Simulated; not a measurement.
# TiGdS2, a composed functional: a self-consistent calculation at fixed positions

Program: an electronic-structure code (development build), plane waves with its own PAW datasets. The cell is a known structure type with other elements put in, at an estimated volume. It was generated, and needn't be a real material.

## Input

Lengths are in Å, energies in eV and positions fractional. Keys for the starting density, mixing and convergence are left out.

```yaml
crystal:
  lattice:
    - [1.980419, 3.430183, 0.0]
    - [-1.980419, 3.430183, 0.0]
    - [-1.980419, 1.143391, 6.538569]
  atoms:
    - { symbol: Ti, position: [0.0, 0.0, 0.0] }
    - { symbol: Gd, position: [0.5, 0.0, 0.5] }
    - { symbol: S, position: [0.24332, 0.51336, 0.72996] }
    - { symbol: S, position: [0.75668, 0.48664, 0.27004] }
kpoints:
  mp_grid: { grid: [5, 6, 3], shift: [0.0, 0.0, 0.5] }
magnetization:
  spin_polarized: false
scf:
  occupations: { method: fermi_dirac }
  lower_state_search: "off"
hamiltonian:
  pseudopotentials: { kind: paw }
  xc: { exchange: { slater: 0.4, rpbe: 0.6 }, correlation: pbe }
basis:
  ecutwfc: 420
```

## Result

- Free energy: -13467.9606 eV per cell, -3366.9901 eV per atom (its zero depends on the PAW datasets)
- Energy extrapolated to zero smearing: -13467.5403 eV per cell
- Valence electrons: 42
- k-points at the start of the run: 46
- Spin: not polarised

Electrons near each atom are the smooth valence density's integral over a sphere (radii in Å: Ti 1.40, Gd 1.40, S 1.32). The spheres may overlap, only waves up to 11 Å⁻¹ are summed, and the values aren't ionic charges.

| Atom | Electrons |
|---|---|
| Ti 1 | 10.38 |
| Gd 2 | 15.97 |
| S 3 | 5.34 |
| S 4 | 5.34 |

Long-wave Fourier components of the smooth valence density, as its integral over the cell times exp(-iG·r), in electrons:

| h k l | d, Å | Re | Im |
|---|---|---|---|
| 0 0 1 | 6.539 | -6.47 | 0.00 |
| 1 1 0 | 3.379 | -3.46 | 0.00 |
| 0 1 1 | 3.379 | -3.46 | 0.00 |
| 1 0 0 | 3.379 | -3.46 | 0.00 |
| 0 0 2 | 3.269 | 13.2 | 0.00 |
| 0 1 0 | 3.238 | 12.9 | 0.00 |
| 1 0 -1 | 3.238 | 12.9 | 0.00 |
| 1 1 1 | 3.238 | 12.9 | 0.00 |
| 1 1 -1 | 2.811 | 21.3 | 0.00 |
| 0 1 2 | 2.811 | 21.3 | 0.00 |
| 1 0 1 | 2.811 | 21.3 | 0.00 |
| 1 1 2 | 2.582 | -1.95 | 0.00 |
| 0 1 -1 | 2.582 | -1.95 | 0.00 |
| 1 0 -2 | 2.582 | -1.95 | 0.00 |

This state isn't known to be the ground state.
